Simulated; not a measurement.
# As2Ba, r2SCAN: a self-consistent calculation at fixed positions

Program: an electronic-structure code (development build), plane waves with its own PAW datasets. The cell is a known structure type with other elements put in, at an estimated volume. It was generated, and needn't be a real material.

## Input

Lengths are in Å, energies in eV and positions fractional. Keys for the starting density, mixing and convergence are left out.

```yaml
crystal:
  lattice:
    - [2.291696, 3.969332, 0.0]
    - [-2.291696, 3.969332, 0.0]
    - [0.0, 0.0, 4.459251]
  atoms:
    - { symbol: As, position: [0.3333, 0.3334, 0.5] }
    - { symbol: As, position: [0.6666, 0.6667, 0.5] }
    - { symbol: Ba, position: [0.0, 0.0, 0.0] }
kpoints:
  mp_grid: { grid: [5, 5, 4], shift: [0.0, 0.0, 0.5] }
magnetization:
  spin_polarized: false
scf:
  occupations: { method: fermi_dirac, width: 0.0135 }
  lower_state_search: "off"
hamiltonian:
  pseudopotentials: { kind: paw }
  xc: r2scan
basis:
  ecutwfc: 500
```

## Result

- Free energy: -15696.2497 eV per cell, -5232.0832 eV per atom (its zero depends on the PAW datasets)
- Energy extrapolated to zero smearing: -15696.2483 eV per cell
- Valence electrons: 40
- k-points at the start of the run: 18
- Spin: not polarised

Electrons near each atom are the smooth valence density's integral over a sphere (radii in Å: As 1.40, Ba 1.40). The spheres may overlap, only waves up to 11 Å⁻¹ are summed, and the values aren't ionic charges.

| Atom | Electrons |
|---|---|
| As 1 | 14.03 |
| As 2 | 14.03 |
| Ba 3 | 7.36 |

Long-wave Fourier components of the smooth valence density, as its integral over the cell times exp(-iG·r), in electrons:

| h k l | d, Å | Re | Im |
|---|---|---|---|
| 0 0 1 | 4.459 | -18.7 | 0.00 |
| 0 1 0 | 3.969 | -6.68 | 0.00 |
| 1 0 0 | 3.969 | -6.68 | 0.00 |
| 1 1 0 | 3.969 | -6.67 | 0.00 |
| 0 1 1 | 2.965 | 13.3 | 0.00 |
| 0 1 -1 | 2.965 | 13.3 | 0.00 |
| 1 0 1 | 2.965 | 13.3 | 0.00 |
| 1 0 -1 | 2.965 | 13.3 | 0.00 |
| 1 1 1 | 2.965 | 13.3 | 0.00 |
| 1 1 -1 | 2.965 | 13.3 | 0.00 |
| 1 -1 0 | 2.292 | 18.1 | 0.01 |
| 1 2 0 | 2.292 | 18.1 | -0.01 |
| 2 1 0 | 2.292 | 18.1 | 0.01 |
| 0 0 2 | 2.230 | 17.0 | 0.00 |

This state isn't known to be the ground state.
